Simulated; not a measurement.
# Ba2F4, PBE: a self-consistent calculation at fixed positions

Program: an electronic-structure code (development build), plane waves with its own PAW datasets. The cell is strained, with displaced atoms. It was generated, and needn't be a real material.

## Input

Lengths are in Å, energies in eV and positions fractional. Keys for the starting density, mixing and convergence are left out.

```yaml
crystal:
  lattice:
    - [-3.318933, 6.144088, 3.116266]
    - [3.186009, -0.098536, 3.180414]
    - [3.068766, 2.937607, 0.018708]
  atoms:
    - { symbol: Ba, position: [0.007064, 0.992799, 0.996435] }
    - { symbol: Ba, position: [0.502851, 0.496901, 0.005157] }
    - { symbol: F, position: [0.134757, 0.391587, 0.251532] }
    - { symbol: F, position: [0.620801, 0.873214, 0.260727] }
    - { symbol: F, position: [0.366236, 0.107277, 0.765404] }
    - { symbol: F, position: [0.883776, 0.628961, 0.771513] }
kpoints:
  mp_grid: { grid: [3, 5, 5], shift: [0.0, 0.0, 0.5] }
magnetization:
  spin_polarized: false
scf:
  occupations: { method: fermi_dirac }
  lower_state_search: "off"
hamiltonian:
  pseudopotentials: { kind: paw }
  xc: pbe
basis:
  ecutwfc: 420
```

## Result

- Free energy: -15144.7066 eV per cell, -2524.1178 eV per atom (its zero depends on the PAW datasets)
- Energy extrapolated to zero smearing: -15144.7066 eV per cell
- Valence electrons: 48
- k-points at the start of the run: 38
- Spin: not polarised

Electrons near each atom are the smooth valence density's integral over a sphere (radii in Å: Ba 1.40, F 0.96). The spheres may overlap, only waves up to 11 Å⁻¹ are summed, and the values aren't ionic charges.

| Atom | Electrons |
|---|---|
| Ba 1 | 7.37 |
| Ba 2 | 7.36 |
| F 3 | 6.70 |
| F 4 | 6.70 |
| F 5 | 6.70 |
| F 6 | 6.70 |

Long-wave Fourier components of the smooth valence density, as its integral over the cell times exp(-iG·r), in electrons:

| h k l | d, Å | Re | Im |
|---|---|---|---|
| 1 0 0 | 7.283 | 0.10 | -1.17 |
| 0 1 0 | 3.832 | 0.09 | 1.28 |
| 0 1 1 | 3.744 | -0.44 | 1.41 |
| 1 -1 0 | 3.690 | 8.69 | -0.59 |
| 2 0 0 | 3.642 | 8.99 | -0.60 |
| 1 0 1 | 3.618 | 0.60 | 0.83 |
| 1 1 1 | 3.535 | 9.44 | 0.01 |
| 0 0 1 | 3.508 | 9.91 | -0.13 |
| 1 -1 -1 | 3.156 | -15.3 | -2.05 |
| 1 1 0 | 3.155 | -15.1 | 0.25 |
| 2 0 1 | 3.026 | -15.1 | 1.63 |
| 2 -1 0 | 2.930 | -0.12 | -0.78 |
| 1 0 -1 | 2.842 | 0.32 | -1.08 |
| 2 1 1 | 2.813 | -0.82 | -2.27 |

This state isn't known to be the ground state.
